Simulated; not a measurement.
# ZrCs2Cl6, a composed functional: a self-consistent calculation at fixed positions

Program: an electronic-structure code (development build), plane waves with its own PAW datasets. The cell is strained, with displaced atoms. It was generated, and needn't be a real material.

## Input

Lengths are in Å, energies in eV and positions fractional. Keys for the starting density, mixing and convergence are left out.

```yaml
crystal:
  lattice:
    - [-0.089078, 5.469716, 5.274964]
    - [5.407322, -0.111745, 5.297631]
    - [5.286076, 5.371138, 0.009501]
  atoms:
    - { symbol: Zr, position: [0.983782, 0.005072, 0.002032] }
    - { symbol: Cs, position: [0.26004, 0.24502, 0.220625] }
    - { symbol: Cs, position: [0.740784, 0.75323, 0.759268] }
    - { symbol: Cl, position: [0.757854, 0.198676, 0.262261] }
    - { symbol: Cl, position: [0.22902, 0.787592, 0.21706] }
    - { symbol: Cl, position: [0.215213, 0.764342, 0.786992] }
    - { symbol: Cl, position: [0.724769, 0.259808, 0.792128] }
    - { symbol: Cl, position: [0.221752, 0.242126, 0.744839] }
    - { symbol: Cl, position: [0.775666, 0.786722, 0.239864] }
kpoints:
  mp_grid: { grid: [3, 3, 3], shift: [0.5, 0.0, 0.0] }
magnetization:
  spin_polarized: false
scf:
  occupations: { method: fermi_dirac }
  lower_state_search: "off"
hamiltonian:
  pseudopotentials: { kind: paw }
  xc: { exchange: slater, correlation: pbe }
basis:
  ecutwfc: 420
```

## Result

- Free energy: -21087.8873 eV per cell, -2343.0986 eV per atom (its zero depends on the PAW datasets)
- Energy extrapolated to zero smearing: -21087.8873 eV per cell
- Valence electrons: 72
- k-points at the start of the run: 14
- Spin: not polarised

Electrons near each atom are the smooth valence density's integral over a sphere (radii in Å: Zr 1.40, Cs 1.40, Cl 1.28). The spheres may overlap, only waves up to 11 Å⁻¹ are summed, and the values aren't ionic charges.

| Atom | Electrons |
|---|---|
| Zr 1 | 10.11 |
| Cs 2 | 6.65 |
| Cs 3 | 6.64 |
| Cl 4 | 6.18 |
| Cl 5 | 6.16 |
| Cl 6 | 6.17 |
| Cl 7 | 6.14 |
| Cl 8 | 6.15 |
| Cl 9 | 6.26 |

Long-wave Fourier components of the smooth valence density, as the integral over the cell of the density times exp(-iG·r), in electrons:

| h k l | d, Å | Re | Im |
|---|---|---|---|
| 0 1 0 | 6.309 | 15.3 | -0.40 |
| 1 0 0 | 6.274 | 12.3 | 1.06 |
| 1 1 1 | 6.142 | 15.4 | 0.31 |
| 0 0 1 | 6.127 | 15.1 | -0.21 |
| 1 0 1 | 5.473 | 8.48 | -1.41 |
| 0 1 1 | 5.388 | 8.57 | -3.31 |
| 1 1 0 | 5.282 | 8.63 | 3.72 |
| 1 -1 0 | 3.916 | 7.90 | -0.62 |
| 0 1 -1 | 3.805 | 7.17 | 4.12 |
| 2 1 1 | 3.796 | 7.77 | 2.09 |
| 1 2 1 | 3.783 | 8.24 | -1.19 |
| 1 1 2 | 3.768 | 7.12 | 3.01 |
| 1 0 -1 | 3.760 | 6.78 | 0.08 |
| 1 -1 1 | 3.324 | 6.21 | -0.32 |

This state isn't known to be the ground state.
